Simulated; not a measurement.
# Hf2Ga4, a composed functional: a self-consistent calculation at fixed positions

Program: an electronic-structure code (development build), plane waves with its own PAW datasets. The cell is a known structure type with other elements put in, at an estimated volume. It was generated, and needn't be a real material.

## Input

Lengths are in Å, energies in eV and positions fractional. Keys for the starting density, mixing and convergence are left out.

```yaml
crystal:
  lattice:
    - [0.0, 3.876583, 3.876583]
    - [3.876583, 0.0, 3.876583]
    - [3.876583, 3.876583, 0.0]
  atoms:
    - { symbol: Hf, position: [0.0, 0.0, 0.0] }
    - { symbol: Hf, position: [0.25, 0.25, 0.25] }
    - { symbol: Ga, position: [0.625, 0.625, 0.625] }
    - { symbol: Ga, position: [0.125, 0.625, 0.625] }
    - { symbol: Ga, position: [0.625, 0.625, 0.125] }
    - { symbol: Ga, position: [0.625, 0.125, 0.625] }
kpoints:
  mp_grid: { grid: [2, 2, 2], shift: [0, 0, 0] }
magnetization:
  spin_polarized: false
scf:
  occupations: { method: fermi_dirac }
hamiltonian:
  pseudopotentials: { kind: paw }
  xc: { exchange: pbe, correlation: pbe, exx: { coeff: 0.171 } }
basis:
  ecutwfc: 420
```

## Result

The hybrid ran on the mesh above. Its free energy and density were then corrected to a 4×4×4 mesh, by adding the change that a PBE run showed between the two meshes.

- Free energy: -46574.8945 eV per cell, -7762.4824 eV per atom (its zero depends on the PAW datasets)
- Valence electrons: 104
- k-points at the start of the run: 3
- Spin: not polarised

Electrons near each atom are the smooth valence density's integral over a sphere (radii in Å: Hf 1.40, Ga 1.40). The spheres may overlap, only waves up to 11 Å⁻¹ are summed, and the values aren't ionic charges.

| Atom | Electrons |
|---|---|
| Hf 1 | 23.72 |
| Hf 2 | 23.72 |
| Ga 3 | 12.08 |
| Ga 4 | 12.08 |
| Ga 5 | 12.08 |
| Ga 6 | 12.08 |

Long-wave Fourier components of the smooth valence density, as its integral over the cell times exp(-iG·r), in electrons:

| h k l | d, Å | Re | Im |
|---|---|---|---|
| 0 0 1 | 4.476 | 5.94 | -5.94 |
| 0 1 0 | 4.476 | 5.94 | -5.94 |
| 1 0 0 | 4.476 | 5.94 | -5.94 |
| 1 1 1 | 4.476 | 5.94 | 5.94 |
| 0 1 -1 | 2.741 | 32.4 | 0.00 |
| 1 0 -1 | 2.741 | 32.4 | 0.00 |
| 1 1 2 | 2.741 | 32.4 | 0.00 |
| 1 -1 0 | 2.741 | 32.4 | 0.00 |
| 1 2 1 | 2.741 | 32.4 | 0.00 |
| 2 1 1 | 2.741 | 32.4 | 0.00 |
| 0 1 2 | 2.338 | 25.2 | 25.2 |
| 0 2 1 | 2.338 | 25.2 | 25.2 |
| 1 0 2 | 2.338 | 25.2 | 25.2 |
| 1 1 -1 | 2.338 | 25.2 | -25.2 |

This state isn't known to be the ground state.
